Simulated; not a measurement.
# Ti2Si2O8Ag4, a composed functional: a self-consistent calculation at fixed positions

Program: an electronic-structure code (development build), plane waves with its own PAW datasets. The cell is a known structure type with other elements put in, at an estimated volume. It was generated, and needn't be a real material.

## Input

Lengths are in Å, energies in eV and positions fractional. Keys for the starting density, mixing and convergence are left out.

```yaml
crystal:
  lattice:
    - [6.89408871, 0.0, 0.0]
    - [0.0, 5.43433969, 0.0]
    - [0.04096034, 0.0, 5.35825311]
  atoms:
    - { symbol: Ti, position: [0.0, 0.192, 0.001] }
    - { symbol: Ti, position: [0.5, 0.808, 0.501] }
    - { symbol: Si, position: [0.252, 0.698, 0.022] }
    - { symbol: Si, position: [0.752, 0.302, 0.522] }
    - { symbol: O, position: [0.712, 0.587, 0.429] }
    - { symbol: O, position: [0.212, 0.413, 0.929] }
    - { symbol: Ag, position: [0.5, 0.198, 0.001] }
    - { symbol: Ag, position: [0.0, 0.802, 0.501] }
    - { symbol: O, position: [0.299, 0.705, 0.303] }
    - { symbol: O, position: [0.799, 0.295, 0.803] }
    - { symbol: Ag, position: [0.75, 0.7, 0.0] }
    - { symbol: Ag, position: [0.25, 0.3, 0.5] }
    - { symbol: O, position: [0.95, 0.212, 0.352] }
    - { symbol: O, position: [0.45, 0.788, 0.852] }
    - { symbol: O, position: [0.566, 0.15, 0.44] }
    - { symbol: O, position: [0.066, 0.85, 0.94] }
kpoints:
  mp_grid: { grid: [3, 4, 4], shift: [0.0, 0.0, 0.5] }
magnetization:
  spin_polarized: false
scf:
  occupations: { method: cold, width: 0.2896 }
  lower_state_search: "off"
hamiltonian:
  pseudopotentials: { kind: paw }
  xc: { exchange: { pbe: 0.78, slater: 0.22 }, correlation: vwn5 }
basis:
  ecutwfc: 420
```

## Result

- Free energy: -41282.2814 eV per cell, -2580.1426 eV per atom (its zero depends on the PAW datasets)
- Energy extrapolated to zero smearing: -41282.2006 eV per cell
- Valence electrons: 156
- k-points at the start of the run: 18
- Spin: not polarised

Electrons near each atom are the smooth valence density's integral over a sphere (radii in Å: Ti 1.40, Si 1.40, O 0.95, Ag 1.40). The spheres may overlap, only waves up to 11 Å⁻¹ are summed, and the values aren't ionic charges.

| Atom | Electrons |
|---|---|
| Ti 1 | 11.84 |
| Ti 2 | 11.84 |
| Si 3 | 7.44 |
| Si 4 | 7.44 |
| O 5 | 5.86 |
| O 6 | 5.86 |
| Ag 7 | 18.02 |
| Ag 8 | 18.02 |
| O 9 | 5.98 |
| O 10 | 5.98 |
| Ag 11 | 18.04 |
| Ag 12 | 18.04 |
| O 13 | 5.83 |
| O 14 | 5.83 |
| O 15 | 5.90 |
| O 16 | 5.90 |

Long-wave Fourier components of the smooth valence density, as its integral over the cell times exp(-iG·r), in electrons:

| h k l | d, Å | Re | Im |
|---|---|---|---|
| 0 1 0 | 5.434 | 2.45 | 0.00 |
| 1 1 0 | 4.268 | -14.7 | 5.99 |
| 1 -1 0 | 4.268 | 14.7 | -5.99 |
| 1 0 1 | 4.246 | -7.88 | 14.8 |
| 1 0 -1 | 4.215 | -5.16 | 15.3 |
| 0 1 1 | 3.816 | 0.69 | -7.16 |
| 0 1 -1 | 3.816 | -0.69 | -7.16 |
| 2 0 0 | 3.447 | 11.1 | -0.25 |
| 1 1 1 | 3.346 | -1.13 | -5.19 |
| 1 -1 1 | 3.346 | -1.13 | -5.19 |
| 1 1 -1 | 3.331 | -2.18 | -2.33 |
| 1 -1 -1 | 3.331 | -2.18 | -2.33 |
| 2 1 0 | 2.911 | 35.1 | -0.56 |
| 2 -1 0 | 2.911 | 35.1 | -0.56 |

This state isn't known to be the ground state.
